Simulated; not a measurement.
# V2N2, PBE +U: a self-consistent calculation at fixed positions

Program: an electronic-structure code (development build), plane waves with its own PAW datasets. The cell is a known structure type with other elements put in, at an estimated volume. It was generated, and needn't be a real material.

## Input

Lengths are in Å, energies in eV and positions fractional. Keys for the starting density, mixing and convergence are left out.

```yaml
crystal:
  lattice:
    - [4.2861307, 2.14306535, 2.14306535]
    - [2.14306535, 4.2861307, 2.14306535]
    - [2.14306535, 2.14306535, 4.2861307]
  atoms:
    - { symbol: V, position: [0.0, 0.0, 0.0], spin: 2.0 }
    - { symbol: V, position: [0.5, 0.5, 0.5], spin: -2.0 }
    - { symbol: "N", position: [0.25, 0.25, 0.25] }
    - { symbol: "N", position: [0.75, 0.75, 0.75] }
kpoints:
  mp_grid: { grid: [7, 7, 7], shift: [0.0, 0.0, 0.0] }
magnetization:
  spin_polarized: true
scf:
  occupations: { method: gaussian, width: 0.0348 }
hamiltonian:
  pseudopotentials: { kind: paw }
  xc: pbe
  hubbard:
    projectors: all-electron-ortho-atomic
    sites: [{ species: V, l: d, u_eff: 6.25 }]
basis:
  ecutwfc: 420
```

## Result

- Free energy: -6587.4084 eV per cell, -1646.8521 eV per atom (its zero depends on the PAW datasets)
- Energy extrapolated to zero smearing: -6587.4084 eV per cell
- Valence electrons: 36
- k-points at the start of the run: 44
- Spin: collinear
- Total spin moment of the cell: about 0.0 μB

Electrons near each atom are the smooth valence density's integral over a sphere (radii in Å: V 1.40, N 1.02). The spheres may overlap, only waves up to 11 Å⁻¹ are summed, and the values aren't ionic charges. The spin moments are the program's own, from other spheres that don't overlap.

| Atom | Electrons | Spin moment, μB |
|---|---|---|
| V 1 | 12.46 | 1.65 |
| V 2 | 12.46 | -1.65 |
| N 3 | 5.05 | 0.00 |
| N 4 | 5.05 | 0.00 |

Long-wave Fourier components of the smooth valence density, as its integral over the cell times exp(-iG·r), in electrons:

| h k l | d, Å | Re | Im |
|---|---|---|---|
| 0 1 1 | 2.475 | 8.34 | 0.00 |
| 1 0 1 | 2.475 | 8.34 | 0.00 |
| 1 1 0 | 2.475 | 8.34 | 0.00 |
| 2 2 2 | 2.475 | 8.52 | 0.00 |
| 1 1 2 | 2.143 | 17.1 | 0.00 |
| 2 1 1 | 2.143 | 17.1 | 0.00 |
| 1 2 1 | 2.143 | 17.1 | 0.00 |
| 0 1 -1 | 1.515 | 9.53 | 0.00 |
| 1 0 -1 | 1.515 | 9.53 | 0.00 |
| 1 -1 0 | 1.515 | 9.53 | 0.00 |
| 2 3 3 | 1.515 | 10.0 | 0.00 |
| 3 2 3 | 1.515 | 10.0 | 0.00 |
| 3 3 2 | 1.515 | 10.0 | 0.00 |
| 0 0 2 | 1.292 | 4.03 | 0.00 |

This state isn't known to be the ground state.
